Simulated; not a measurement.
# P3Ag3Ca3, PBE: a self-consistent calculation at fixed positions

Program: an electronic-structure code (development build), plane waves with its own PAW datasets. The cell is strained, with displaced atoms. It was generated, and needn't be a real material.

## Input

Lengths are in Å, energies in eV and positions fractional. Keys for the starting density, mixing and convergence are left out.

```yaml
crystal:
  lattice:
    - [7.047518, -0.149081, -0.097782]
    - [-3.652867, 6.160115, 0.060544]
    - [-0.057933, 0.007972, 4.150019]
  atoms:
    - { symbol: P, position: [0.347903, 0.682224, 0.007262] }
    - { symbol: P, position: [0.653158, 0.326602, 0.029265] }
    - { symbol: Ag, position: [0.238247, 0.98611, 0.010015] }
    - { symbol: Ag, position: [0.756492, 0.761554, 0.011441] }
    - { symbol: Ag, position: [0.024208, 0.265867, 0.977928] }
    - { symbol: Ca, position: [0.573014, 0.988847, 0.492157] }
    - { symbol: Ca, position: [0.400084, 0.386536, 0.504244] }
    - { symbol: Ca, position: [0.00133, 0.581872, 0.50547] }
    - { symbol: P, position: [0.009564, 0.995724, 0.511623] }
kpoints:
  mp_grid: { grid: [3, 3, 4], shift: [0.0, 0.5, 0.5] }
magnetization:
  spin_polarized: false
scf:
  occupations: { method: fermi_dirac }
  lower_state_search: "off"
hamiltonian:
  pseudopotentials: { kind: paw }
  xc: pbe
basis:
  ecutwfc: 420
```

## Result

- Free energy: -30495.9683 eV per cell, -3388.4409 eV per atom (its zero depends on the PAW datasets)
- Energy extrapolated to zero smearing: -30495.9679 eV per cell
- Valence electrons: 102
- k-points at the start of the run: 18
- Spin: not polarised

Electrons near each atom are the smooth valence density's integral over a sphere (radii in Å: P 1.39, Ag 1.40, Ca 1.40). The spheres may overlap, only waves up to 11 Å⁻¹ are summed, and the values aren't ionic charges.

| Atom | Electrons |
|---|---|
| P 1 | 4.56 |
| P 2 | 4.50 |
| Ag 3 | 18.18 |
| Ag 4 | 18.12 |
| Ag 5 | 18.08 |
| Ca 6 | 8.54 |
| Ca 7 | 8.56 |
| Ca 8 | 8.51 |
| P 9 | 4.55 |

Long-wave Fourier components of the smooth valence density, as the integral over the cell of the density times exp(-iG·r), in electrons:

| h k l | d, Å | Re | Im |
|---|---|---|---|
| 1 -1 0 | 6.208 | 11.6 | -0.48 |
| 0 1 0 | 6.082 | 11.7 | 0.94 |
| 1 0 0 | 5.985 | 12.2 | -4.03 |
| 0 0 1 | 4.149 | 27.1 | -0.35 |
| 1 -2 0 | 3.579 | -12.9 | -15.0 |
| 2 -1 0 | 3.520 | -11.1 | 14.9 |
| 1 -1 -1 | 3.492 | 17.1 | 1.11 |
| 1 1 0 | 3.451 | -17.7 | -14.1 |
| 1 0 -1 | 3.446 | 13.5 | -3.59 |
| 0 1 1 | 3.432 | 15.5 | 0.61 |
| 0 1 -1 | 3.422 | 10.2 | 3.27 |
| 1 -1 1 | 3.409 | 11.5 | 0.70 |
| 1 0 1 | 3.375 | 15.3 | 1.66 |
| 2 -2 0 | 3.104 | -1.50 | 0.95 |

This state isn't known to be the ground state.
